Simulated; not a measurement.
# GaNb4Se8, r2SCAN: a self-consistent calculation at fixed positions

Program: an electronic-structure code (development build), plane waves with its own PAW datasets. The cell is a slab in vacuum. It was generated, and needn't be a real material.

## Input

Lengths are in Å, energies in eV and positions fractional. Keys for the starting density, mixing and convergence are left out.

```yaml
crystal:
  lattice:
    - [10.497494, 0.0, 0.0]
    - [-0.083592, 7.493269, 0.0]
    - [0.0, 0.0, 19.36502083]
  atoms:
    - { symbol: Ga, position: [0.390905, 0.379122, 0.55701981] }
    - { symbol: Nb, position: [0.003326, 0.601773, 0.56106425] }
    - { symbol: Nb, position: [0.28506, 0.888203, 0.43893575] }
    - { symbol: Nb, position: [0.783819, 0.408239, 0.47536638] }
    - { symbol: Nb, position: [0.999124, 0.178306, 0.55528708] }
    - { symbol: Se, position: [0.766445, 0.117899, 0.55921913] }
    - { symbol: Se, position: [0.040186, 0.397402, 0.45487426] }
    - { symbol: Se, position: [0.514575, 0.901191, 0.47245949] }
    - { symbol: Se, position: [0.761926, 0.677474, 0.5536097] }
    - { symbol: Se, position: [0.263328, 0.133589, 0.55341727] }
    - { symbol: Se, position: [0.535341, 0.396297, 0.44742227] }
    - { symbol: Se, position: [0.02785, 0.887771, 0.46064035] }
    - { symbol: Se, position: [0.253383, 0.654219, 0.55798451] }
kpoints:
  mp_grid: { grid: [2, 3, 1], shift: [0.0, 0.0, 0.0] }
magnetization:
  spin_polarized: false
scf:
  occupations: { method: fermi_dirac, width: 0.0903 }
  lower_state_search: "off"
hamiltonian:
  pseudopotentials: { kind: paw }
  xc: r2scan
efield:
  axis: 3
  dipole_correction: true
basis:
  ecutwfc: 500
```

## Result

- Free energy: -65868.1260 eV per cell, -5066.7789 eV per atom (its zero depends on the PAW datasets)
- Energy extrapolated to zero smearing: -65867.9590 eV per cell
- Valence electrons: 193
- k-points at the start of the run: 4
- Spin: not polarised

Electrons near each atom are the smooth valence density's integral over a sphere (radii in Å: Ga 1.40, Nb 1.40, Se 1.40). The spheres may overlap, only waves up to 11 Å⁻¹ are summed, and the values aren't ionic charges.

| Atom | Electrons |
|---|---|
| Ga 1 | 11.91 |
| Nb 2 | 11.10 |
| Nb 3 | 10.96 |
| Nb 4 | 11.06 |
| Nb 5 | 11.11 |
| Se 6 | 15.00 |
| Se 7 | 15.07 |
| Se 8 | 14.86 |
| Se 9 | 15.01 |
| Se 10 | 15.07 |
| Se 11 | 14.90 |
| Se 12 | 14.97 |
| Se 13 | 14.99 |

Long-wave Fourier components of the smooth valence density, as its integral over the cell times exp(-iG·r), in electrons:

| h k l | d, Å | Re | Im |
|---|---|---|---|
| 0 0 1 | 19.365 | -181 | 12.6 |
| 1 0 0 | 10.497 | 15.1 | -9.70 |
| 0 0 2 | 9.682 | 147 | -21.8 |
| 1 0 1 | 9.228 | -14.1 | 14.1 |
| 1 0 -1 | 9.228 | -13.8 | 2.76 |
| 0 1 0 | 7.493 | -8.09 | -5.75 |
| 1 0 2 | 7.117 | 10.9 | -14.9 |
| 1 0 -2 | 7.117 | 10.8 | 4.80 |
| 0 1 1 | 6.988 | 9.88 | 3.21 |
| 0 1 -1 | 6.988 | 4.87 | 7.40 |
| 0 0 3 | 6.455 | -100 | 25.4 |
| 1 -1 0 | 6.131 | -8.26 | -10.4 |
| 1 1 0 | 6.067 | 3.98 | -7.14 |
| 0 1 2 | 5.926 | -9.88 | -0.42 |

This state isn't known to be the ground state.
